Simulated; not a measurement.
# Ce2Br2O2, PBE with spin-orbit coupling: a self-consistent calculation at fixed positions

Program: an electronic-structure code (development build), plane waves with its own PAW datasets. The cell is a known structure type with other elements put in, at an estimated volume. It was generated, and needn't be a real material.

## Input

Lengths are in Å, energies in eV and positions fractional. Keys for the starting density, mixing and convergence are left out.

```yaml
crystal:
  lattice:
    - [4.103931, 0.0, 0.0]
    - [0.0, 4.103931, 0.0]
    - [0.0, 0.0, 7.878064]
  atoms:
    - { symbol: Ce, position: [0.0, 0.5, 0.1789], spin: 1, spin_axis: [0.0, 0.0, 1.0] }
    - { symbol: Ce, position: [0.5, 0.0, 0.8211], spin: 1, spin_axis: [0.0, 0.0, 1.0] }
    - { symbol: Br, position: [0.0, 0.5, 0.6183] }
    - { symbol: Br, position: [0.5, 0.0, 0.3817] }
    - { symbol: O, position: [0.0, 0.0, 0.0] }
    - { symbol: O, position: [0.5, 0.5, 0.0] }
kpoints:
  mp_grid: { grid: [5, 5, 3], shift: [0.0, 0.0, 0.5] }
magnetization:
  noncollinear: true
  spin_orbit: true
scf:
  occupations: { method: gaussian, width: 0.2575 }
hamiltonian:
  pseudopotentials: { kind: paw_fr }
  xc: pbe
basis:
  ecutwfc: 420
```

## Result

- Free energy: -19876.3138 eV per cell, -3312.7190 eV per atom (its zero depends on the PAW datasets)
- Energy extrapolated to zero smearing: -19876.1265 eV per cell
- Valence electrons: 50
- k-points at the start of the run: 12
- Spin: spinor wavefunctions
- Total spin moment of the cell: about (0.0, 0.0, 1.6) μB

Electrons near each atom are the smooth valence density's integral over a sphere (radii in Å: Ce 1.40, Br 1.40, O 0.95). The spheres may overlap, only waves up to 11 Å⁻¹ are summed, and the values aren't ionic charges. The spin moments are the program's own, under a smooth weight round each atom that overlaps its neighbours', so an atom can show some of a neighbour's spin and they needn't add up to the total.

| Atom | Electrons | Spin moment (x, y, z), μB |
|---|---|---|
| Ce 1 | 9.23 | 0.00, 0.00, 0.74 |
| Ce 2 | 9.23 | 0.00, 0.00, 0.74 |
| Br 3 | 6.11 | 0.00, 0.00, 0.00 |
| Br 4 | 6.11 | 0.00, 0.00, 0.00 |
| O 5 | 5.61 | 0.00, 0.00, -0.01 |
| O 6 | 5.61 | 0.00, 0.00, -0.01 |

Long-wave Fourier components of the smooth valence density, as its integral over the cell times exp(-iG·r), in electrons:

| h k l | d, Å | Re | Im |
|---|---|---|---|
| 0 0 1 | 7.878 | 11.4 | 0.00 |
| 0 0 2 | 3.939 | 2.96 | 0.00 |
| 0 1 1 | 3.640 | 0.00 | 5.61 |
| 0 1 -1 | 3.640 | 0.00 | -5.61 |
| 1 0 1 | 3.640 | 0.00 | -5.61 |
| 1 0 -1 | 3.640 | 0.00 | 5.61 |
| 1 1 0 | 2.902 | -5.25 | 0.00 |
| 1 -1 0 | 2.902 | -5.25 | 0.00 |
| 0 1 2 | 2.842 | 0.00 | 11.7 |
| 0 1 -2 | 2.842 | 0.00 | -11.7 |
| 1 0 2 | 2.842 | 0.00 | -11.7 |
| 1 0 -2 | 2.842 | 0.00 | 11.7 |
| 1 1 1 | 2.723 | 8.57 | 0.00 |
| 1 1 -1 | 2.723 | 8.57 | 0.00 |

This state isn't known to be the ground state. An open f shell has many self-consistent states, and a run often ends in a higher one.
